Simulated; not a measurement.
# O2Zr2Ti3, PBE: a self-consistent calculation at fixed positions

Program: an electronic-structure code (development build), plane waves with its own PAW datasets. The cell is a crystal's, with a point defect. It was generated, and needn't be a real material.

## Input

Lengths are in Å, energies in eV and positions fractional. Keys for the starting density, mixing and convergence are left out.

```yaml
crystal:
  lattice:
    - [2.54927, 4.15294, -0.035728]
    - [2.436959, -4.086245, 0.036693]
    - [-0.001218, 0.054287, -6.230931]
  atoms:
    - { symbol: O, position: [0.78798, 0.250519, 0.978053] }
    - { symbol: O, position: [0.251699, 0.772982, 0.996283] }
    - { symbol: Zr, position: [0.995199, 0.988588, 0.498999] }
    - { symbol: Ti, position: [0.385633, 0.695568, 0.753141] }
    - { symbol: Ti, position: [0.681454, 0.39038, 0.267703] }
    - { symbol: Ti, position: [0.302038, 0.668804, 0.261716] }
    - { symbol: Zr, position: [0.996782, 0.995547, 0.018701] }
kpoints:
  mp_grid: { grid: [4, 4, 3], shift: [0.0, 0.0, 0.5] }
magnetization:
  spin_polarized: true
scf:
  occupations: { method: methfessel_paxton, width: 0.1127 }
hamiltonian:
  pseudopotentials: { kind: paw }
  xc: pbe
total_charge: -1
basis:
  ecutwfc: 420
```

## Result

- Free energy: -16990.1404 eV per cell, -2427.1629 eV per atom (its zero depends on the PAW datasets)
- Energy extrapolated to zero smearing: -16990.1412 eV per cell
- Valence electrons: 73
- k-points at the start of the run: 26
- Spin: collinear, with every site's spin moment under 0.01 μB

Electrons near each atom are the smooth valence density's integral over a sphere (radii in Å: O 0.95, Zr 1.40, Ti 1.40). The spheres may overlap, only waves up to 11 Å⁻¹ are summed, and the values aren't ionic charges.

| Atom | Electrons |
|---|---|
| O 1 | 5.70 |
| O 2 | 6.00 |
| Zr 3 | 10.10 |
| Ti 4 | 11.35 |
| Ti 5 | 11.01 |
| Ti 6 | 11.52 |
| Zr 7 | 10.62 |

Long-wave Fourier components of the smooth valence density, as its integral over the cell times exp(-iG·r), in electrons:

| h k l | d, Å | Re | Im |
|---|---|---|---|
| 0 0 1 | 6.230 | 9.21 | -10.8 |
| 1 0 0 | 4.316 | 4.05 | -6.04 |
| 0 1 0 | 4.214 | 2.43 | 11.4 |
| 1 -1 0 | 4.118 | -5.56 | 6.35 |
| 1 0 1 | 3.562 | 5.95 | -1.45 |
| 1 0 -1 | 3.534 | -2.94 | 0.43 |
| 0 1 -1 | 3.506 | 6.66 | -6.84 |
| 0 1 1 | 3.475 | -3.41 | 6.36 |
| 1 -1 1 | 3.463 | -18.1 | 4.08 |
| 1 -1 -1 | 3.408 | 0.54 | -1.46 |
| 0 0 2 | 3.115 | -1.28 | 3.31 |
| 1 0 2 | 2.536 | 18.3 | 2.58 |
| 0 1 -2 | 2.517 | 18.8 | -4.25 |
| 1 0 -2 | 2.516 | 20.2 | 6.09 |

This state isn't known to be the ground state.
